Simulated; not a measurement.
# Si4Lu2Pt4, r2SCAN: a self-consistent calculation at fixed positions

Program: an electronic-structure code (development build), plane waves with its own PAW datasets. The cell is a slab in vacuum. It was generated, and needn't be a real material.

## Input

Lengths are in Å, energies in eV and positions fractional. Keys for the starting density, mixing and convergence are left out.

```yaml
crystal:
  lattice:
    - [4.226859, 0.0, 0.0]
    - [1.975257, -5.41211, 0.0]
    - [0.0, 0.0, 23.61929332]
  atoms:
    - { symbol: Si, position: [0.321837, 0.354926, 0.37776764] }
    - { symbol: Si, position: [0.161867, 0.632406, 0.53706655] }
    - { symbol: Si, position: [0.56343, 0.874168, 0.41507422] }
    - { symbol: Si, position: [0.453915, 0.151006, 0.58525268] }
    - { symbol: Lu, position: [0.851951, 0.227406, 0.4682693] }
    - { symbol: Lu, position: [0.739045, 0.49968, 0.64012471] }
    - { symbol: Pt, position: [0.737315, 0.509659, 0.35987529] }
    - { symbol: Pt, position: [0.584882, 0.819602, 0.52099786] }
    - { symbol: Pt, position: [0.16025, 0.668999, 0.43788802] }
    - { symbol: Pt, position: [0.056595, 0.999542, 0.60068496] }
kpoints:
  mp_grid: { grid: [5, 4, 1], shift: [0.5, 0.5, 0.0] }
magnetization:
  spin_polarized: false
scf:
  occupations: { method: fermi_dirac }
  lower_state_search: "off"
hamiltonian:
  pseudopotentials: { kind: paw }
  xc: r2scan
efield:
  axis: 3
  dipole_correction: true
  amplitude: -0.248
basis:
  ecutwfc: 500
```

## Result

- Free energy: -82194.7686 eV per cell, -8219.4769 eV per atom (its zero depends on the PAW datasets)
- Energy extrapolated to zero smearing: -82194.6872 eV per cell
- Valence electrons: 138
- k-points at the start of the run: 10
- Spin: not polarised

Electrons near each atom are the smooth valence density's integral over a sphere (radii in Å: Si 1.40, Lu 1.40, Pt 1.40). The spheres may overlap, only waves up to 11 Å⁻¹ are summed, and the values aren't ionic charges.

| Atom | Electrons |
|---|---|
| Si 1 | 3.94 |
| Si 2 | 3.78 |
| Si 3 | 3.64 |
| Si 4 | 3.89 |
| Lu 5 | 22.71 |
| Lu 6 | 22.63 |
| Pt 7 | 17.21 |
| Pt 8 | 17.33 |
| Pt 9 | 17.41 |
| Pt 10 | 17.27 |

Long-wave Fourier components of the smooth valence density, as its integral over the cell times exp(-iG·r), in electrons:

| h k l | d, Å | Re | Im |
|---|---|---|---|
| 0 0 1 | 23.619 | -113 | 4.77 |
| 0 0 2 | 11.810 | 55.8 | -4.25 |
| 0 0 3 | 7.873 | -0.79 | -3.26 |
| 0 0 4 | 5.905 | -23.2 | 14.9 |
| 0 1 0 | 5.412 | -19.2 | 6.09 |
| 0 1 1 | 5.275 | 8.29 | 2.22 |
| 0 1 -1 | 5.275 | 8.63 | -13.4 |
| 0 1 2 | 4.920 | 15.7 | -9.89 |
| 0 1 -2 | 4.920 | 13.5 | 18.1 |
| 0 0 5 | 4.724 | 13.3 | -24.9 |
| 0 1 3 | 4.460 | -33.9 | 15.4 |
| 0 1 -3 | 4.460 | -27.0 | -18.8 |
| 0 1 4 | 3.990 | 33.0 | -17.2 |
| 0 1 -4 | 3.990 | 18.2 | 14.9 |

This state isn't known to be the ground state.
